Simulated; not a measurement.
# Tb2Rb2O4, PBEsol +U with spin-orbit coupling: a self-consistent calculation at fixed positions

Program: an electronic-structure code (development build), plane waves with its own PAW datasets. The cell is a known structure type with other elements put in, at an estimated volume. It was generated, and needn't be a real material.

## Input

Lengths are in Å, energies in eV and positions fractional. Keys for the starting density, mixing and convergence are left out.

```yaml
crystal:
  lattice:
    - [1.759637, 3.047788, 0.0]
    - [-3.519274, 4.063717, 6.413906]
    - [1.759637, 1.015929, 6.413906]
  atoms:
    - { symbol: Tb, position: [0.25, 0.25, 0.25], spin: 6, spin_axis: [0.26154, 0.151, 0.95331] }
    - { symbol: Tb, position: [0.75, 0.75, 0.75], spin: -6, spin_axis: [0.26154, 0.151, 0.95331] }
    - { symbol: Rb, position: [0.0, 0.0, 0.0] }
    - { symbol: Rb, position: [0.5, 0.5, 0.5] }
    - { symbol: O, position: [0.17, 0.61, 0.05] }
    - { symbol: O, position: [0.67, 0.11, 0.55] }
    - { symbol: O, position: [0.33, 0.89, 0.45] }
    - { symbol: O, position: [0.83, 0.39, 0.95] }
kpoints:
  mp_grid: { grid: [5, 3, 4], shift: [0.0, 0.5, 0.0] }
magnetization:
  noncollinear: true
  spin_orbit: true
scf:
  occupations: { method: fermi_dirac }
hamiltonian:
  pseudopotentials: { kind: paw_fr }
  xc: pbesol
  hubbard:
    projectors: all-electron-ortho-atomic
    sites: [{ species: Tb, l: f, u_eff: 6.8 }]
basis:
  ecutwfc: 420
```

## Result

- Free energy: -28384.4646 eV per cell, -3548.0581 eV per atom (its zero depends on the PAW datasets)
- Energy extrapolated to zero smearing: -28384.4646 eV per cell
- Valence electrons: 80
- k-points at the start of the run: 31
- Spin: spinor wavefunctions
- Total spin moment of the cell: about (0.0, 0.0, 0.0) μB

Electrons near each atom are the smooth valence density's integral over a sphere (radii in Å: Tb 1.40, Rb 1.40, O 0.95). The spheres may overlap, only waves up to 11 Å⁻¹ are summed, and the values aren't ionic charges. The spin moments are the program's own, under a smooth weight round each atom that overlaps its neighbours', so an atom can show some of a neighbour's spin and they needn't add up to the total.

| Atom | Electrons | Spin moment (x, y, z), μB |
|---|---|---|
| Tb 1 | 16.97 | 4.79, 2.82, 1.27 |
| Tb 2 | 16.97 | -4.79, -2.82, -1.27 |
| Rb 3 | 7.51 | 0.00, 0.00, 0.00 |
| Rb 4 | 7.51 | 0.00, 0.00, 0.00 |
| O 5 | 5.67 | -0.04, -0.02, -0.01 |
| O 6 | 5.67 | 0.04, 0.02, 0.01 |
| O 7 | 5.67 | -0.04, -0.02, -0.01 |
| O 8 | 5.67 | 0.04, 0.02, 0.01 |

Eigenvalues of the Hubbard occupation matrices (spin and orbital together):

- Tb 1 4f: 0.01 0.01 0.01 0.01 0.01 0.03 0.99 1.00 1.00 1.00 1.00 1.00 1.00 1.00
- Tb 2 4f: 0.01 0.01 0.01 0.01 0.01 0.03 0.99 1.00 1.00 1.00 1.00 1.00 1.00 1.00

Long-wave Fourier components of the smooth valence density, as its integral over the cell times exp(-iG·r), in electrons:

| h k l | d, Å | Re | Im |
|---|---|---|---|
| 0 1 1 | 6.414 | -31.0 | 0.00 |
| 0 2 2 | 3.207 | 25.0 | 0.00 |
| 1 1 0 | 3.010 | -11.2 | 0.00 |
| 0 2 0 | 3.010 | -11.2 | 0.00 |
| 1 0 1 | 3.010 | -11.2 | 0.00 |
| 1 2 1 | 2.905 | 13.8 | 0.00 |
| 0 1 -1 | 2.905 | 13.8 | 0.00 |
| 1 -1 0 | 2.905 | 13.8 | 0.00 |
| 1 0 -1 | 2.575 | 38.8 | 0.00 |
| 1 1 2 | 2.575 | 38.8 | 0.00 |
| 0 3 1 | 2.575 | 38.8 | 0.00 |
| 1 3 2 | 2.389 | -1.03 | 0.00 |
| 1 -2 -1 | 2.389 | -1.04 | 0.00 |
| 0 0 2 | 2.389 | -1.03 | 0.00 |

This state isn't known to be the ground state. An open f shell has many self-consistent states, and a run often ends in a higher one.
